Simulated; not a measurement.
# Se15La8SCu8, r2SCAN: a self-consistent calculation at fixed positions

Program: an electronic-structure code (development build), plane waves with its own PAW datasets. The cell is a crystal's, with a point defect. It was generated, and needn't be a real material.

## Input

Lengths are in Å, energies in eV and positions fractional. Keys for the starting density, mixing and convergence are left out.

```yaml
crystal:
  lattice:
    - [13.904298, -0.009529, -0.087363]
    - [-0.005301, 7.628335, 0.042415]
    - [-1.014579, 0.040621, 7.296662]
  atoms:
    - { symbol: Se, position: [0.288327, 0.293981, 0.006545] }
    - { symbol: Se, position: [0.804175, 0.293976, 0.996721] }
    - { symbol: Se, position: [0.209455, 0.765541, 0.485998] }
    - { symbol: Se, position: [0.679164, 0.742385, 0.472611] }
    - { symbol: Se, position: [0.210547, 0.672657, 0.033671] }
    - { symbol: Se, position: [0.712801, 0.729325, 0.009554] }
    - { symbol: Se, position: [0.294207, 0.238283, 0.486276] }
    - { symbol: Se, position: [0.783452, 0.198053, 0.494664] }
    - { symbol: La, position: [0.170228, 0.044486, 0.241222] }
    - { symbol: La, position: [0.643516, 0.051342, 0.15689] }
    - { symbol: La, position: [0.353282, 0.535104, 0.32377] }
    - { symbol: La, position: [0.83713, 0.561723, 0.289489] }
    - { symbol: La, position: [0.33802, 0.969832, 0.792336] }
    - { symbol: La, position: [0.859924, 0.983508, 0.796685] }
    - { symbol: La, position: [0.173242, 0.458676, 0.681077] }
    - { symbol: La, position: [0.652291, 0.450162, 0.684285] }
    - { symbol: Se, position: [0.059402, 0.372355, 0.271511] }
    - { symbol: Se, position: [0.540713, 0.397777, 0.292228] }
    - { symbol: Se, position: [0.449326, 0.900206, 0.200944] }
    - { symbol: Se, position: [0.93333, 0.924011, 0.209761] }
    - { symbol: Se, position: [0.436182, 0.572167, 0.702613] }
    - { symbol: Se, position: [0.966484, 0.608311, 0.740768] }
    - { symbol: Se, position: [0.068117, 0.107251, 0.760328] }
    - { symbol: S, position: [0.550928, 0.116507, 0.812635] }
    - { symbol: Cu, position: [0.043413, 0.633542, 0.080685] }
    - { symbol: Cu, position: [0.534525, 0.668298, 0.041853] }
    - { symbol: Cu, position: [0.445565, 0.200309, 0.383425] }
    - { symbol: Cu, position: [0.976153, 0.155889, 0.427534] }
    - { symbol: Cu, position: [0.461751, 0.32834, 0.942875] }
    - { symbol: Cu, position: [0.98008, 0.352984, 0.939635] }
    - { symbol: Cu, position: [0.031439, 0.860763, 0.532085] }
    - { symbol: Cu, position: [0.540374, 0.877713, 0.557312] }
kpoints:
  mp_grid: { grid: [2, 3, 3], shift: [0.0, 0.0, 0.5] }
magnetization:
  spin_polarized: false
scf:
  occupations: { method: fermi_dirac, width: 0.0968 }
  lower_state_search: "off"
hamiltonian:
  pseudopotentials: { kind: paw }
  xc: r2scan
total_charge: 1
basis:
  ecutwfc: 500
```

## Result

- Free energy: -186298.9118 eV per cell, -5821.8410 eV per atom (its zero depends on the PAW datasets)
- Energy extrapolated to zero smearing: -186298.7951 eV per cell
- Valence electrons: 485
- k-points at the start of the run: 10
- Spin: not polarised

Electrons near each atom are the smooth valence density's integral over a sphere (radii in Å: Se 1.40, La 1.40, S 1.32, Cu 1.40). The spheres may overlap, only waves up to 11 Å⁻¹ are summed, and the values aren't ionic charges.

| Atom | Electrons |
|---|---|
| Se 1 | 15.16 |
| Se 2 | 15.17 |
| Se 3 | 15.26 |
| Se 4 | 15.18 |
| Se 5 | 15.14 |
| Se 6 | 15.17 |
| Se 7 | 15.39 |
| Se 8 | 15.13 |
| La 9 | 8.17 |
| La 10 | 8.14 |
| La 11 | 8.28 |
| La 12 | 8.10 |
| La 13 | 8.05 |
| La 14 | 8.08 |
| La 15 | 8.16 |
| La 16 | 8.13 |
| Se 17 | 15.19 |
| Se 18 | 15.29 |
| Se 19 | 15.10 |
| Se 20 | 15.06 |
| Se 21 | 15.08 |
| Se 22 | 15.08 |
| Se 23 | 15.06 |
| S 24 | 5.37 |
| Cu 25 | 18.46 |
| Cu 26 | 18.25 |
| Cu 27 | 18.70 |
| Cu 28 | 18.51 |
| Cu 29 | 18.43 |
| Cu 30 | 18.44 |
| Cu 31 | 18.40 |
| Cu 32 | 18.22 |

Long-wave Fourier components of the smooth valence density, as its integral over the cell times exp(-iG·r), in electrons:

| h k l | d, Å | Re | Im |
|---|---|---|---|
| 1 0 0 | 13.760 | 5.33 | -16.4 |
| 0 1 0 | 7.628 | -16.6 | -10.3 |
| 0 0 1 | 7.290 | -0.38 | -28.9 |
| 2 0 0 | 6.880 | 85.5 | 0.62 |
| 1 0 -1 | 6.863 | 1.69 | -3.52 |
| 1 1 0 | 6.672 | -1.43 | 4.32 |
| 1 -1 0 | 6.671 | 21.1 | 15.4 |
| 1 0 1 | 6.089 | 1.26 | 15.3 |
| 2 0 -1 | 5.407 | 4.02 | 15.4 |
| 0 1 1 | 5.299 | -59.7 | -7.56 |
| 0 1 -1 | 5.241 | -52.6 | 9.95 |
| 1 -1 -1 | 5.128 | -13.0 | 3.93 |
| 2 1 0 | 5.109 | 56.1 | 3.01 |
| 2 -1 0 | 5.108 | -54.6 | 8.00 |

This state isn't known to be the ground state.
